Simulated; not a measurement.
# PbAuDy, a composed functional: a self-consistent calculation at fixed positions

Program: an electronic-structure code (development build), plane waves with its own PAW datasets. The cell is a known structure type with other elements put in, at an estimated volume. It was generated, and needn't be a real material.

## Input

Lengths are in Å, energies in eV and positions fractional. Keys for the starting density, mixing and convergence are left out.

```yaml
crystal:
  lattice:
    - [0.0, 3.41560921, 3.41560921]
    - [3.41560921, 0.0, 3.41560921]
    - [3.41560921, 3.41560921, 0.0]
  atoms:
    - { symbol: Pb, position: [0.0, 0.0, 0.0] }
    - { symbol: Au, position: [0.25, 0.25, 0.25] }
    - { symbol: Dy, position: [0.5, 0.5, 0.5] }
kpoints:
  mp_grid: { grid: [5, 5, 5], shift: [0.0, 0.0, 0.0] }
magnetization:
  spin_polarized: false
scf:
  occupations: { method: methfessel_paxton, width: 0.0129 }
  lower_state_search: "off"
hamiltonian:
  pseudopotentials: { kind: paw }
  xc: { exchange: rpw86, correlation: pbe }
basis:
  ecutwfc: 420
```

## Result

- Free energy: -35888.0773 eV per cell, -11962.6924 eV per atom (its zero depends on the PAW datasets)
- Energy extrapolated to zero smearing: -35888.0769 eV per cell
- Valence electrons: 53
- k-points at the start of the run: 10
- Spin: not polarised

Electrons near each atom are the smooth valence density's integral over a sphere (radii in Å: Pb 1.40, Au 1.40, Dy 1.40). The spheres may overlap, only waves up to 11 Å⁻¹ are summed, and the values aren't ionic charges.

| Atom | Electrons |
|---|---|
| Pb 1 | 12.12 |
| Au 2 | 17.95 |
| Dy 3 | 17.91 |

Long-wave Fourier components of the smooth valence density, as its integral over the cell times exp(-iG·r), in electrons:

| h k l | d, Å | Re | Im |
|---|---|---|---|
| 0 0 1 | 3.944 | -5.38 | -14.2 |
| 0 1 0 | 3.944 | -5.38 | -14.2 |
| 1 0 0 | 3.944 | -5.38 | -14.2 |
| 1 1 1 | 3.944 | -5.38 | 14.2 |
| 0 1 1 | 3.416 | 9.26 | 0.00 |
| 1 0 1 | 3.416 | 9.26 | 0.00 |
| 1 1 0 | 3.416 | 9.26 | 0.00 |
| 1 2 1 | 2.415 | 25.6 | 0.00 |
| 2 1 1 | 2.415 | 25.6 | 0.00 |
| 0 1 -1 | 2.415 | 25.6 | 0.00 |
| 1 0 -1 | 2.415 | 25.6 | 0.00 |
| 1 1 2 | 2.415 | 25.6 | 0.00 |
| 1 -1 0 | 2.415 | 25.6 | 0.00 |
| 1 2 2 | 2.060 | -4.57 | -7.28 |

A later search on this cell and these settings reached a state 28 meV per atom lower, so the state above isn't the ground state.
